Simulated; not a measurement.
# Mn3O8Cd2Si2LuRh3, PBE: a self-consistent calculation at fixed positions

Program: an electronic-structure code (development build), plane waves with its own PAW datasets. The cell is a stack of two films. It was generated, and needn't be a real material.

## Input

Lengths are in Å, energies in eV and positions fractional. Keys for the starting density, mixing and convergence are left out.

```yaml
crystal:
  lattice:
    - [5.804692, 0.026942, -0.045641]
    - [-2.766022, -4.926079, 0.037538]
    - [-0.071309, -0.029385, 8.94616]
  atoms:
    - { symbol: Mn, position: [0.101215, 0.940217, 0.451038] }
    - { symbol: Mn, position: [0.075605, 0.431544, 0.447931] }
    - { symbol: O, position: [0.244903, 0.771354, 0.486056] }
    - { symbol: O, position: [0.899823, 0.59162, 0.38472] }
    - { symbol: Mn, position: [0.905621, 0.607149, 0.162712] }
    - { symbol: O, position: [0.107377, 0.970553, 0.225262] }
    - { symbol: O, position: [0.715889, 0.77395, 0.124672] }
    - { symbol: O, position: [0.707338, 0.290529, 0.092065] }
    - { symbol: O, position: [0.112712, 0.468302, 0.22873] }
    - { symbol: Cd, position: [0.315056, 0.316591, 0.070176] }
    - { symbol: Cd, position: [0.555755, 0.9466, 0.254117] }
    - { symbol: O, position: [0.270299, 0.280765, 0.488582] }
    - { symbol: O, position: [0.864924, 0.123793, 0.407509] }
    - { symbol: Si, position: [0.800056, 0.834191, 0.854258] }
    - { symbol: Si, position: [0.478369, 0.159864, 0.83595] }
    - { symbol: Lu, position: [0.097094, 0.496618, 0.844237] }
    - { symbol: Rh, position: [0.129353, 0.041935, 0.685701] }
    - { symbol: Rh, position: [0.618723, 0.982036, 0.67681] }
    - { symbol: Rh, position: [0.64001, 0.538001, 0.677044] }
kpoints:
  mp_grid: { grid: [4, 4, 2], shift: [0.0, 0.5, 0.5] }
magnetization:
  spin_polarized: false
scf:
  occupations: { method: fermi_dirac }
  lower_state_search: "off"
hamiltonian:
  pseudopotentials: { kind: paw }
  xc: pbe
basis:
  ecutwfc: 420
```

## Result

- Free energy: -67946.2609 eV per cell, -3576.1190 eV per atom (its zero depends on the PAW datasets)
- Energy extrapolated to zero smearing: -67946.0047 eV per cell
- Valence electrons: 217
- k-points at the start of the run: 16
- Spin: not polarised

Electrons near each atom are the smooth valence density's integral over a sphere (radii in Å: Mn 1.40, O 0.95, Cd 1.40, Si 1.40, Lu 1.40, Rh 1.40). The spheres may overlap, only waves up to 11 Å⁻¹ are summed, and the values aren't ionic charges.

| Atom | Electrons |
|---|---|
| Mn 1 | 17.35 |
| Mn 2 | 17.66 |
| O 3 | 5.97 |
| O 4 | 5.80 |
| Mn 5 | 16.47 |
| O 6 | 5.64 |
| O 7 | 5.65 |
| O 8 | 5.68 |
| O 9 | 5.66 |
| Cd 10 | 18.84 |
| Cd 11 | 18.85 |
| O 12 | 5.84 |
| O 13 | 5.85 |
| Si 14 | 3.90 |
| Si 15 | 4.00 |
| Lu 16 | 22.74 |
| Rh 17 | 16.81 |
| Rh 18 | 16.49 |
| Rh 19 | 16.44 |

Long-wave Fourier components of the smooth valence density, as its integral over the cell times exp(-iG·r), in electrons:

| h k l | d, Å | Re | Im |
|---|---|---|---|
| 0 0 1 | 8.945 | -16.5 | -5.95 |
| 1 0 0 | 5.048 | 28.9 | -15.8 |
| 1 -1 0 | 4.947 | -4.07 | 2.64 |
| 0 1 0 | 4.913 | -6.69 | -2.51 |
| 0 0 2 | 4.473 | -22.3 | -17.9 |
| 1 0 -1 | 4.416 | -17.0 | 7.49 |
| 1 0 1 | 4.376 | -9.28 | -0.36 |
| 1 -1 -1 | 4.360 | 5.80 | -7.97 |
| 0 1 1 | 4.318 | -21.4 | -15.3 |
| 1 -1 1 | 4.298 | -2.36 | 10.4 |
| 0 1 -1 | 4.295 | -32.2 | -3.51 |
| 1 0 -2 | 3.365 | -6.63 | -59.4 |
| 1 -1 -2 | 3.346 | 38.6 | 27.8 |
| 1 0 2 | 3.330 | 33.7 | 6.87 |

This state isn't known to be the ground state.
